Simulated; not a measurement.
# Si2O6Na4, a composed functional: a self-consistent calculation at fixed positions

Program: an electronic-structure code (development build), plane waves with its own PAW datasets. The cell is disordered. It was generated, and needn't be a real material.

## Input

Lengths are in Å, energies in eV and positions fractional. Keys for the starting density, mixing and convergence are left out.

```yaml
crystal:
  lattice:
    - [5.769321, 0.366968, -0.103633]
    - [0.744224, 5.883733, -0.223692]
    - [-1.233116, 0.201808, 4.877165]
  atoms:
    - { symbol: Si, position: [0.667266, 0.360675, 0.32043] }
    - { symbol: Si, position: [0.927426, 0.515074, 0.102533] }
    - { symbol: O, position: [0.26964, 0.645034, 0.344122] }
    - { symbol: O, position: [0.358972, 0.191648, 0.101086] }
    - { symbol: O, position: [0.005491, 0.654682, 0.484489] }
    - { symbol: O, position: [0.287142, 0.486961, 0.040928] }
    - { symbol: Na, position: [0.59028, 0.824355, 0.277429] }
    - { symbol: Na, position: [0.076887, 0.867401, 0.901527] }
    - { symbol: Na, position: [0.613302, 0.223961, 0.800329] }
    - { symbol: Na, position: [0.13419, 0.139477, 0.427145] }
    - { symbol: O, position: [0.923693, 0.439723, 0.655459] }
    - { symbol: O, position: [0.293181, 0.552783, 0.70212] }
kpoints:
  mp_grid: { grid: [4, 3, 4], shift: [0.0, 0.0, 0.0] }
magnetization:
  spin_polarized: false
scf:
  occupations: { method: fermi_dirac, width: 0.0273 }
  lower_state_search: "off"
hamiltonian:
  pseudopotentials: { kind: paw }
  xc: { exchange: pbe, correlation: vwn5 }
basis:
  ecutwfc: 420
```

## Result

- Free energy: -10727.1189 eV per cell, -893.9266 eV per atom (its zero depends on the PAW datasets)
- Energy extrapolated to zero smearing: -10727.1153 eV per cell
- Valence electrons: 80
- k-points at the start of the run: 26
- Spin: not polarised

Electrons near each atom are the smooth valence density's integral over a sphere (radii in Å: Si 1.40, O 0.95, Na 1.40). The spheres may overlap, only waves up to 11 Å⁻¹ are summed, and the values aren't ionic charges.

| Atom | Electrons |
|---|---|
| Si 1 | 3.33 |
| Si 2 | 3.35 |
| O 3 | 5.51 |
| O 4 | 5.53 |
| O 5 | 5.52 |
| O 6 | 5.48 |
| Na 7 | 8.44 |
| Na 8 | 8.38 |
| Na 9 | 8.45 |
| Na 10 | 8.39 |
| O 11 | 5.56 |
| O 12 | 5.45 |

Long-wave Fourier components of the smooth valence density, as the integral over the cell of the density times exp(-iG·r), in electrons:

| h k l | d, Å | Re | Im |
|---|---|---|---|
| 0 1 0 | 5.827 | -9.64 | 0.13 |
| 1 0 0 | 5.485 | 4.08 | -14.5 |
| 0 0 1 | 4.861 | -2.02 | -2.90 |
| 1 1 0 | 4.431 | 0.59 | 10.5 |
| 1 0 -1 | 4.220 | -4.46 | -9.02 |
| 0 1 1 | 3.775 | 11.1 | -7.85 |
| 0 1 -1 | 3.692 | -3.31 | 1.83 |
| 1 -1 0 | 3.664 | -5.30 | -2.43 |
| 1 1 -1 | 3.641 | 15.5 | -1.10 |
| 1 0 1 | 3.245 | -12.3 | 4.79 |
| 1 -1 -1 | 3.231 | -7.14 | 2.68 |
| 1 1 1 | 3.001 | -5.09 | 23.0 |
| 0 2 0 | 2.913 | -6.93 | -6.12 |
| 1 2 0 | 2.800 | -4.69 | -6.87 |

This state isn't known to be the ground state.
